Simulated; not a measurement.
# O6Ba2MoCo, a composed functional: a self-consistent calculation at fixed positions

Program: an electronic-structure code (development build), plane waves with its own PAW datasets. The cell is strained, with displaced atoms. It was generated, and needn't be a real material.

## Input

Lengths are in Å, energies in eV and positions fractional. Keys for the starting density, mixing and convergence are left out.

```yaml
crystal:
  lattice:
    - [0.048175, 4.082203, 4.154186]
    - [4.187598, 0.083451, 4.118911]
    - [4.221184, 4.080513, 0.049865]
  atoms:
    - { symbol: O, position: [0.740723, 0.27048, 0.248727] }
    - { symbol: O, position: [0.263852, 0.733756, 0.262262] }
    - { symbol: O, position: [0.256286, 0.744837, 0.738435] }
    - { symbol: O, position: [0.73185, 0.254849, 0.738805] }
    - { symbol: O, position: [0.262752, 0.266021, 0.73253] }
    - { symbol: O, position: [0.735044, 0.741503, 0.264668] }
    - { symbol: Ba, position: [0.252374, 0.25632, 0.247385] }
    - { symbol: Ba, position: [0.751435, 0.752322, 0.753746] }
    - { symbol: Mo, position: [0.499031, 0.501172, 0.497857] }
    - { symbol: Co, position: [0.004003, 0.994874, 0.00525] }
kpoints:
  mp_grid: { grid: [4, 4, 4], shift: [0.0, 0.0, 0.5] }
magnetization:
  spin_polarized: false
scf:
  occupations: { method: fermi_dirac }
  lower_state_search: "off"
hamiltonian:
  pseudopotentials: { kind: paw }
  xc: { exchange: r2scan, correlation: pbe }
basis:
  ecutwfc: 500
```

## Result

- Free energy: -25445.3808 eV per cell, -2544.5381 eV per atom (its zero depends on the PAW datasets)
- Energy extrapolated to zero smearing: -25445.3119 eV per cell
- Valence electrons: 87
- k-points at the start of the run: 32
- Spin: not polarised

Electrons near each atom are the smooth valence density's integral over a sphere (radii in Å: O 0.95, Ba 1.40, Mo 1.40, Co 1.39). The spheres may overlap, only waves up to 11 Å⁻¹ are summed, and the values aren't ionic charges.

| Atom | Electrons |
|---|---|
| O 1 | 5.70 |
| O 2 | 5.75 |
| O 3 | 5.69 |
| O 4 | 5.73 |
| O 5 | 5.72 |
| O 6 | 5.71 |
| Ba 7 | 7.36 |
| Ba 8 | 7.36 |
| Mo 9 | 13.39 |
| Co 10 | 16.28 |

Long-wave Fourier components of the smooth valence density, as its integral over the cell times exp(-iG·r), in electrons:

| h k l | d, Å | Re | Im |
|---|---|---|---|
| 1 1 1 | 4.816 | 1.62 | -0.54 |
| 1 0 0 | 4.741 | 1.66 | -0.45 |
| 0 0 1 | 4.737 | 2.27 | -0.64 |
| 0 1 0 | 4.685 | 1.71 | 0.59 |
| 0 1 1 | 4.180 | 23.5 | 0.66 |
| 1 1 0 | 4.111 | 23.6 | 0.80 |
| 1 0 1 | 4.038 | 23.6 | 0.11 |
| 1 2 1 | 2.936 | 17.3 | 1.08 |
| 1 1 2 | 2.933 | 17.3 | -1.59 |
| 1 0 -1 | 2.926 | 17.3 | 0.43 |
| 2 1 1 | 2.911 | 17.3 | -1.26 |
| 1 -1 0 | 2.876 | 17.0 | -0.56 |
| 0 1 -1 | 2.851 | 16.8 | -0.33 |
| 1 2 2 | 2.530 | 5.47 | -0.50 |

This state isn't known to be the ground state.
